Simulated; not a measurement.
# OsCd, PBE: a self-consistent calculation at fixed positions

Program: an electronic-structure code (development build), plane waves with its own PAW datasets. The cell is a known structure type with other elements put in, then strained and with its atoms displaced. It was generated, and needn't be a real material.

## Input

Lengths are in Å, energies in eV and positions fractional. Keys for the starting density, mixing and convergence are left out.

```yaml
crystal:
  lattice:
    - [-0.02383, 2.772196, 2.703099]
    - [2.637496, 0.01981, 2.659459]
    - [2.72963, 2.82069, -0.072324]
  atoms:
    - { symbol: Os, position: [0.232467, 0.228558, 0.274507] }
    - { symbol: Cd, position: [0.978888, 0.036935, 0.992254] }
kpoints:
  mp_grid: { grid: [6, 6, 6], shift: [0.0, 0.0, 0.5] }
magnetization:
  spin_polarized: false
scf:
  occupations: { method: fermi_dirac }
  lower_state_search: "off"
hamiltonian:
  pseudopotentials: { kind: paw }
  xc: pbe
basis:
  ecutwfc: 420
```

## Result

- Free energy: -19632.2492 eV per cell, -9816.1246 eV per atom (its zero depends on the PAW datasets)
- Energy extrapolated to zero smearing: -19632.1727 eV per cell
- Valence electrons: 36
- k-points at the start of the run: 108
- Spin: not polarised

Electrons near each atom are the smooth valence density's integral over a sphere (radii in Å: Os 1.40, Cd 1.40). The spheres may overlap, only waves up to 11 Å⁻¹ are summed, and the values aren't ionic charges.

| Atom | Electrons |
|---|---|
| Os 1 | 15.07 |
| Cd 2 | 19.64 |

Long-wave Fourier components of the smooth valence density, as its integral over the cell times exp(-iG·r), in electrons:

| h k l | d, Å | Re | Im |
|---|---|---|---|
| 0 0 1 | 3.238 | 12.5 | -8.95 |
| 1 0 0 | 3.163 | 14.8 | -7.66 |
| 1 1 1 | 3.123 | 12.9 | 8.70 |
| 0 1 0 | 3.093 | 14.6 | -12.4 |
| 1 0 1 | 2.786 | 4.10 | 2.65 |
| 1 1 0 | 2.716 | 4.48 | -3.22 |
| 0 1 1 | 2.693 | 4.09 | -2.11 |
| 1 1 2 | 1.960 | 13.9 | -0.33 |
| 1 0 -1 | 1.954 | 13.6 | 2.03 |
| 0 1 -1 | 1.954 | 13.3 | -1.06 |
| 2 1 1 | 1.935 | 13.5 | 1.69 |
| 1 -1 0 | 1.913 | 12.9 | 2.98 |
| 1 2 1 | 1.873 | 12.6 | -1.33 |
| 1 0 2 | 1.694 | 7.73 | 5.19 |

This state isn't known to be the ground state.
